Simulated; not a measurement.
# Mg4Cd8, a composed functional: a self-consistent calculation at fixed positions

Program: an electronic-structure code (development build), plane waves with its own PAW datasets. The cell is a known structure type with other elements put in, then strained and with its atoms displaced. It was generated, and needn't be a real material.

## Input

Lengths are in Å, energies in eV and positions fractional. Keys for the starting density, mixing and convergence are left out.

```yaml
crystal:
  lattice:
    - [2.734294, 5.001627, -0.08027]
    - [-2.876215, 5.083565, -0.065484]
    - [-0.024346, -0.138563, 9.611425]
  atoms:
    - { symbol: Mg, position: [0.346559, 0.33935, 0.081492] }
    - { symbol: Mg, position: [0.637157, 0.69877, 0.551385] }
    - { symbol: Mg, position: [0.299969, 0.36953, 0.422277] }
    - { symbol: Mg, position: [0.664472, 0.648746, 0.939068] }
    - { symbol: Cd, position: [0.992456, 0.008546, 0.988886] }
    - { symbol: Cd, position: [0.992335, 0.016692, 0.504224] }
    - { symbol: Cd, position: [0.361619, 0.809702, 0.221966] }
    - { symbol: Cd, position: [0.194479, 0.141203, 0.756528] }
    - { symbol: Cd, position: [0.837089, 0.340952, 0.249468] }
    - { symbol: Cd, position: [0.669484, 0.175897, 0.757502] }
    - { symbol: Cd, position: [0.821045, 0.846849, 0.22529] }
    - { symbol: Cd, position: [0.164265, 0.67185, 0.728834] }
kpoints:
  mp_grid: { grid: [4, 4, 2], shift: [0.5, 0.5, 0.5] }
magnetization:
  spin_polarized: false
scf:
  occupations: { method: gaussian, width: 0.0137 }
  lower_state_search: "off"
hamiltonian:
  pseudopotentials: { kind: paw }
  xc: { exchange: r2scan, correlation: pbesol }
basis:
  ecutwfc: 500
```

## Result

- Free energy: -73928.2964 eV per cell, -6160.6914 eV per atom (its zero depends on the PAW datasets)
- Energy extrapolated to zero smearing: -73928.2964 eV per cell
- Valence electrons: 200
- k-points at the start of the run: 16
- Spin: not polarised

Electrons near each atom are the smooth valence density's integral over a sphere (radii in Å: Mg 1.40, Cd 1.40). The spheres may overlap, only waves up to 11 Å⁻¹ are summed, and the values aren't ionic charges.

| Atom | Electrons |
|---|---|
| Mg 1 | 8.71 |
| Mg 2 | 8.67 |
| Mg 3 | 8.67 |
| Mg 4 | 8.69 |
| Cd 5 | 18.85 |
| Cd 6 | 18.78 |
| Cd 7 | 18.86 |
| Cd 8 | 18.82 |
| Cd 9 | 18.84 |
| Cd 10 | 18.86 |
| Cd 11 | 18.83 |
| Cd 12 | 18.82 |

Long-wave Fourier components of the smooth valence density, as its integral over the cell times exp(-iG·r), in electrons:

| h k l | d, Å | Re | Im |
|---|---|---|---|
| 0 0 1 | 9.608 | 5.17 | -0.39 |
| 1 1 0 | 5.039 | 35.9 | -2.41 |
| 0 1 0 | 4.962 | 33.1 | 0.88 |
| 1 0 0 | 4.842 | 28.1 | 1.47 |
| 0 0 2 | 4.804 | -43.3 | -10.6 |
| 1 1 -1 | 4.517 | 17.1 | -6.39 |
| 0 1 -1 | 4.425 | -13.2 | -7.04 |
| 1 1 1 | 4.411 | -15.3 | 3.42 |
| 0 1 1 | 4.393 | 19.9 | 7.83 |
| 1 0 -1 | 4.357 | -22.3 | 1.01 |
| 1 0 1 | 4.292 | 16.8 | 6.31 |
| 1 1 -2 | 3.529 | 2.59 | -1.33 |
| 0 1 -2 | 3.467 | -8.23 | 3.73 |
| 1 0 -2 | 3.443 | 12.7 | -0.43 |

This state isn't known to be the ground state.
